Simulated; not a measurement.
# OIr, a composed functional: a self-consistent calculation at fixed positions

Program: an electronic-structure code (development build), plane waves with its own PAW datasets. The cell is a known structure type with other elements put in, then strained and with its atoms displaced. It was generated, and needn't be a real material.

## Input

Lengths are in Å, energies in eV and positions fractional. Keys for the starting density, mixing and convergence are left out.

```yaml
crystal:
  lattice:
    - [-0.000613, 2.353206, 2.353954]
    - [2.354187, -0.000221, 2.353562]
    - [2.35352, 2.352147, 0.000446]
  atoms:
    - { symbol: O, position: [0.341717, 0.218639, 0.203331] }
    - { symbol: Ir, position: [0.024461, 0.137086, 0.97939], spin: 1.0 }
kpoints:
  mp_grid: { grid: [7, 7, 7], shift: [0, 0, 0] }
magnetization:
  spin_polarized: true
scf:
  occupations: { method: fermi_dirac, width: 0.1015 }
hamiltonian:
  pseudopotentials: { kind: paw }
  xc: { exchange: pbe, correlation: pbe, exx: { coeff: 0.412 } }
basis:
  ecutwfc: 420
```

## Result

- Free energy: -12495.6230 eV per cell, -6247.8115 eV per atom (its zero depends on the PAW datasets)
- Energy extrapolated to zero smearing: -12495.6219 eV per cell
- Valence electrons: 23
- k-points at the start of the run: 172
- Spin: collinear
- Total spin moment of the cell: about 1.9 μB

Electrons near each atom are the smooth valence density's integral over a sphere (radii in Å: O 0.95, Ir 1.40). The spheres may overlap, only waves up to 11 Å⁻¹ are summed, and the values aren't ionic charges. The spin moments are the program's own, from other spheres that don't overlap.

| Atom | Electrons | Spin moment, μB |
|---|---|---|
| O 1 | 5.98 | 0.26 |
| Ir 2 | 16.45 | 0.83 |

Long-wave Fourier components of the smooth valence density, as its integral over the cell times exp(-iG·r), in electrons:

| h k l | d, Å | Re | Im |
|---|---|---|---|
| 1 0 0 | 2.718 | 6.57 | -4.82 |
| 0 1 0 | 2.718 | 6.46 | -10.7 |
| 1 1 1 | 2.717 | 6.07 | -2.94 |
| 0 0 1 | 2.717 | 9.98 | -2.81 |
| 0 1 1 | 2.354 | 2.30 | -6.77 |
| 1 1 0 | 2.353 | 0.52 | -5.03 |
| 1 0 1 | 2.353 | 3.97 | 0.83 |
| 1 -1 0 | 1.665 | 4.50 | 0.88 |
| 1 2 1 | 1.664 | 1.56 | -3.56 |
| 1 0 -1 | 1.664 | 5.17 | -2.80 |
| 2 1 1 | 1.664 | 3.90 | -4.91 |
| 1 1 2 | 1.664 | 5.11 | -2.26 |
| 0 1 -1 | 1.664 | 4.27 | -3.32 |
| 1 -1 -1 | 1.420 | 3.44 | 2.10 |

A later search on this cell and these settings reached a state 1.9 meV per atom lower, so the state above isn't the ground state.
